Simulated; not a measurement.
# K3Br3, a composed functional: a self-consistent calculation at fixed positions

Program: an electronic-structure code (development build), plane waves with its own PAW datasets. The cell is strained, with displaced atoms. It was generated, and needn't be a real material.

## Input

Lengths are in Å, energies in eV and positions fractional. Keys for the starting density, mixing and convergence are left out.

```yaml
crystal:
  lattice:
    - [2.235479, 4.003149, 0.045587]
    - [-4.576942, 0.061178, -0.030138]
    - [0.082817, 0.096836, 12.887029]
  atoms:
    - { symbol: K, position: [0.994453, 0.990342, 0.461952] }
    - { symbol: K, position: [0.979244, 0.975255, 0.790278] }
    - { symbol: K, position: [0.987513, 0.001459, 0.105152] }
    - { symbol: Br, position: [0.713455, 0.382183, 0.605292] }
    - { symbol: Br, position: [0.646084, 0.327675, 0.933747] }
    - { symbol: Br, position: [0.759095, 0.313838, 0.257018] }
kpoints:
  mp_grid: { grid: [5, 5, 2], shift: [0.5, 0.0, 0.0] }
magnetization:
  spin_polarized: false
scf:
  occupations: { method: gaussian, width: 0.0137 }
  lower_state_search: "off"
hamiltonian:
  pseudopotentials: { kind: paw }
  xc: { exchange: { slater: 0.23, rpbe: 0.77 }, correlation: lda }
basis:
  ecutwfc: 420
```

## Result

- Free energy: -13046.7996 eV per cell, -2174.4666 eV per atom (its zero depends on the PAW datasets)
- Energy extrapolated to zero smearing: -13046.7996 eV per cell
- Valence electrons: 48
- k-points at the start of the run: 26
- Spin: not polarised

Electrons near each atom are the smooth valence density's integral over a sphere (radii in Å: K 1.40, Br 1.40). The spheres may overlap, only waves up to 11 Å⁻¹ are summed, and the values aren't ionic charges.

| Atom | Electrons |
|---|---|
| K 1 | 7.82 |
| K 2 | 7.82 |
| K 3 | 7.84 |
| Br 4 | 6.13 |
| Br 5 | 6.13 |
| Br 6 | 6.12 |

Long-wave Fourier components of the smooth valence density, as its integral over the cell times exp(-iG·r), in electrons:

| h k l | d, Å | Re | Im |
|---|---|---|---|
| 0 0 1 | 12.885 | 1.14 | 1.10 |
| 0 0 2 | 6.442 | 1.44 | -1.04 |
| 0 0 3 | 4.295 | -7.84 | -1.20 |
| 1 0 0 | 4.032 | 15.2 | 13.9 |
| 0 1 0 | 4.026 | 11.5 | -9.78 |
| 1 -1 0 | 3.935 | 10.4 | -9.00 |
| 1 0 1 | 3.865 | -1.32 | -1.22 |
| 0 1 -1 | 3.847 | 2.64 | -0.73 |
| 0 1 1 | 3.838 | -0.33 | -1.59 |
| 1 0 -1 | 3.832 | -1.10 | 1.20 |
| 1 -1 1 | 3.783 | 3.40 | 2.69 |
| 1 -1 -1 | 3.744 | -2.19 | -2.67 |
| 1 0 2 | 3.442 | 0.57 | -2.15 |
| 0 1 -2 | 3.420 | 1.44 | -0.94 |

This state isn't known to be the ground state.
